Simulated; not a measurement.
# Eu6Ag4, r2SCAN: a self-consistent calculation at fixed positions

Program: an electronic-structure code (development build), plane waves with its own PAW datasets. The cell is a crystal's, with a point defect. It was generated, and needn't be a real material.

## Input

Lengths are in Å, energies in eV and positions fractional. Keys for the starting density, mixing and convergence are left out.

```yaml
crystal:
  lattice:
    - [8.214665, -0.088044, 0.185821]
    - [-0.088044, 8.512224, -0.175827]
    - [0.099159, -0.093825, 4.360536]
  atoms:
    - { symbol: Eu, position: [0.174988, 0.664009, 0.493205] }
    - { symbol: Eu, position: [0.340949, 0.179335, 0.462866] }
    - { symbol: Eu, position: [0.829776, 0.321906, 0.502859] }
    - { symbol: Eu, position: [0.67473, 0.815841, 0.495692] }
    - { symbol: Ag, position: [0.385923, 0.871474, 0.001887] }
    - { symbol: Eu, position: [0.125224, 0.370101, 0.974712] }
    - { symbol: Ag, position: [0.610225, 0.117772, 0.048545] }
    - { symbol: Ag, position: [0.87886, 0.620306, 0.997975] }
    - { symbol: Eu, position: [0.007253, 0.984634, 0.048655] }
    - { symbol: Ag, position: [0.494101, 0.498909, 0.972773] }
kpoints:
  mp_grid: { grid: [3, 2, 4], shift: [0.5, 0.5, 0.5] }
magnetization:
  spin_polarized: false
scf:
  occupations: { method: fermi_dirac }
  lower_state_search: standard
hamiltonian:
  pseudopotentials: { kind: paw }
  xc: r2scan
basis:
  ecutwfc: 500
```

## Result

- Free energy: -83052.1162 eV per cell, -8305.2116 eV per atom (its zero depends on the PAW datasets)
- Energy extrapolated to zero smearing: -83051.6550 eV per cell
- Valence electrons: 178
- k-points at the start of the run: 12
- Spin: not polarised

Electrons near each atom are the smooth valence density's integral over a sphere (radii in Å: Eu 1.40, Ag 1.40). The spheres may overlap, only waves up to 11 Å⁻¹ are summed, and the values aren't ionic charges.

| Atom | Electrons |
|---|---|
| Eu 1 | 14.68 |
| Eu 2 | 14.72 |
| Eu 3 | 14.68 |
| Eu 4 | 14.64 |
| Ag 5 | 18.08 |
| Eu 6 | 14.90 |
| Ag 7 | 18.09 |
| Ag 8 | 18.12 |
| Eu 9 | 14.69 |
| Ag 10 | 17.92 |

Long-wave Fourier components of the smooth valence density, as its integral over the cell times exp(-iG·r), in electrons:

| h k l | d, Å | Re | Im |
|---|---|---|---|
| 0 1 0 | 8.505 | -2.44 | 2.73 |
| 1 0 0 | 8.207 | -6.79 | 0.20 |
| 1 -1 0 | 5.965 | -15.2 | -2.82 |
| 1 1 0 | 5.849 | -15.7 | 2.22 |
| 0 0 1 | 4.354 | 36.0 | -7.32 |
| 0 2 0 | 4.253 | -1.14 | -2.18 |
| 2 0 0 | 4.104 | 7.17 | 4.82 |
| 0 1 -1 | 3.943 | 2.82 | 16.1 |
| 1 0 1 | 3.920 | -4.97 | 0.10 |
| 0 1 1 | 3.812 | -2.86 | -7.82 |
| 1 -2 0 | 3.807 | -7.54 | -1.33 |
| 1 0 -1 | 3.777 | -7.50 | -0.75 |
| 1 2 0 | 3.746 | 3.01 | -0.59 |
| 2 -1 0 | 3.725 | 4.85 | -3.24 |

This state isn't known to be the ground state.
